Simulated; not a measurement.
# Ti4O6, a composed functional: a self-consistent calculation at fixed positions

Program: an electronic-structure code (development build), plane waves with its own PAW datasets. The cell is strained, with displaced atoms. It was generated, and needn't be a real material.

## Input

Lengths are in Å, energies in eV and positions fractional. Keys for the starting density, mixing and convergence are left out.

```yaml
crystal:
  lattice:
    - [5.402108, 0.03261232, -0.00290643]
    - [2.98292903, 4.56619719, -0.01185895]
    - [2.96300893, 1.61671677, 4.26006187]
  atoms:
    - { symbol: Ti, position: [0.09903106, 0.1023239, 0.09751796] }
    - { symbol: Ti, position: [0.40544554, 0.40914877, 0.39012124] }
    - { symbol: Ti, position: [0.91857703, 0.88090617, 0.89480905] }
    - { symbol: Ti, position: [0.61328919, 0.62261438, 0.56535926] }
    - { symbol: O, position: [0.70067379, 0.80619072, 0.25898632] }
    - { symbol: O, position: [0.26889197, 0.68827939, 0.78072574] }
    - { symbol: O, position: [0.81487263, 0.21121143, 0.70743903] }
    - { symbol: O, position: [0.30965906, 0.17107885, 0.77461125] }
    - { symbol: O, position: [0.7442475, 0.30848326, 0.1965041] }
    - { symbol: O, position: [0.20225348, 0.76935061, 0.29313265] }
kpoints:
  mp_grid: { grid: [3, 3, 3], shift: [0, 0, 0] }
magnetization:
  spin_polarized: false
scf:
  occupations: { method: fermi_dirac, width: 0.0583 }
hamiltonian:
  pseudopotentials: { kind: paw }
  xc:
    exchange: hjs_pbesol
    correlation: pbesol
    exx: { coeff: 0.312, omega: 0.188 }
basis:
  ecutwfc: 420
```

## Result

The hybrid ran on the mesh above. Its free energy and density were then corrected to a 4×4×4 mesh, by adding the change that a PBEsol run showed between the two meshes.

- Free energy: -13292.1315 eV per cell, -1329.2131 eV per atom (its zero depends on the PAW datasets)
- Valence electrons: 84
- k-points at the start of the run: 14
- Spin: not polarised

Electrons near each atom are the smooth valence density's integral over a sphere (radii in Å: Ti 1.40, O 0.95). The spheres may overlap, only waves up to 11 Å⁻¹ are summed, and the values aren't ionic charges.

| Atom | Electrons |
|---|---|
| Ti 1 | 16.36 |
| Ti 2 | 14.87 |
| Ti 3 | 15.74 |
| Ti 4 | 15.68 |
| O 5 | 6.75 |
| O 6 | 6.46 |
| O 7 | 6.32 |
| O 8 | 6.38 |
| O 9 | 6.50 |
| O 10 | 6.47 |

Long-wave Fourier components of the smooth valence density, as its integral over the cell times exp(-iG·r), in electrons:

| h k l | d, Å | Re | Im |
|---|---|---|---|
| 1 1 1 | 4.539 | -1.57 | -0.24 |
| 0 0 1 | 4.265 | -0.22 | -1.58 |
| 0 1 0 | 4.262 | 2.18 | 2.47 |
| 1 0 0 | 4.218 | 0.19 | -0.10 |
| 1 1 0 | 3.752 | 19.1 | -1.26 |
| 0 1 1 | 3.737 | 18.4 | -0.07 |
| 1 0 1 | 3.723 | 20.9 | -0.21 |
| 1 2 1 | 2.721 | -29.7 | 0.50 |
| 1 1 2 | 2.712 | -28.7 | -4.17 |
| 2 1 1 | 2.693 | -28.9 | 2.32 |
| 0 1 -1 | 2.595 | 17.0 | -4.96 |
| 1 0 -1 | 2.580 | 16.5 | -3.62 |
| 1 -1 0 | 2.569 | 17.5 | -0.29 |
| 1 2 2 | 2.331 | 0.21 | -1.31 |

This state isn't known to be the ground state.
